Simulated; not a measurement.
# O6Ga2In2, PBE: a self-consistent calculation at fixed positions

Program: an electronic-structure code (development build), plane waves with its own PAW datasets. The cell is strained, with displaced atoms. It was generated, and needn't be a real material.

## Input

Lengths are in Å, energies in eV and positions fractional. Keys for the starting density, mixing and convergence are left out.

```yaml
crystal:
  lattice:
    - [1.602511, 2.85209, 0.084099]
    - [-1.749904, 2.937188, 0.165962]
    - [-0.29775, 0.525109, 12.367163]
  atoms:
    - { symbol: O, position: [0.32143, 0.368975, 0.077945] }
    - { symbol: O, position: [0.657583, 0.697832, 0.581745] }
    - { symbol: O, position: [0.359655, 0.318589, 0.405854] }
    - { symbol: O, position: [0.665001, 0.662693, 0.919554] }
    - { symbol: O, position: [0.065019, 0.954094, 0.239341] }
    - { symbol: O, position: [0.044713, 0.983473, 0.748108] }
    - { symbol: Ga, position: [0.341664, 0.333318, 0.251636] }
    - { symbol: Ga, position: [0.666394, 0.649721, 0.745612] }
    - { symbol: In, position: [0.982193, 0.047373, 0.004049] }
    - { symbol: In, position: [0.013969, 0.013886, 0.501666] }
kpoints:
  mp_grid: { grid: [6, 6, 2], shift: [0.0, 0.0, 0.0] }
magnetization:
  spin_polarized: false
scf:
  occupations: { method: fermi_dirac }
  lower_state_search: "off"
hamiltonian:
  pseudopotentials: { kind: paw }
  xc: pbe
basis:
  ecutwfc: 420
```

## Result

- Free energy: -22167.0339 eV per cell, -2216.7034 eV per atom (its zero depends on the PAW datasets)
- Energy extrapolated to zero smearing: -22167.0294 eV per cell
- Valence electrons: 88
- k-points at the start of the run: 40
- Spin: not polarised

Electrons near each atom are the smooth valence density's integral over a sphere (radii in Å: O 0.95, Ga 1.40, In 1.40). The spheres may overlap, only waves up to 11 Å⁻¹ are summed, and the values aren't ionic charges.

| Atom | Electrons |
|---|---|
| O 1 | 5.73 |
| O 2 | 5.73 |
| O 3 | 5.70 |
| O 4 | 5.69 |
| O 5 | 5.74 |
| O 6 | 5.76 |
| Ga 7 | 12.80 |
| Ga 8 | 12.76 |
| In 9 | 11.75 |
| In 10 | 11.62 |

Long-wave Fourier components of the smooth valence density, as the integral over the cell of the density times exp(-iG·r), in electrons:

| h k l | d, Å | Re | Im |
|---|---|---|---|
| 0 0 1 | 12.323 | 0.24 | -0.50 |
| 0 0 2 | 6.162 | -0.98 | -1.54 |
| 0 0 3 | 4.108 | 2.01 | -0.35 |
| 0 0 4 | 3.081 | 33.1 | 0.00 |
| 0 1 0 | 2.957 | 4.96 | -0.85 |
| 0 1 1 | 2.931 | -23.7 | -1.53 |
| 1 1 0 | 2.884 | 7.24 | -3.43 |
| 1 1 1 | 2.862 | 24.9 | -0.20 |
| 1 0 0 | 2.837 | 4.14 | -2.47 |
| 0 1 -1 | 2.822 | 19.6 | -1.29 |
| 1 0 1 | 2.766 | -21.3 | 1.27 |
| 1 0 -1 | 2.763 | 23.5 | -0.09 |
| 1 1 -1 | 2.758 | -22.2 | 0.20 |
| 0 1 2 | 2.756 | 12.3 | -3.90 |

This state isn't known to be the ground state.
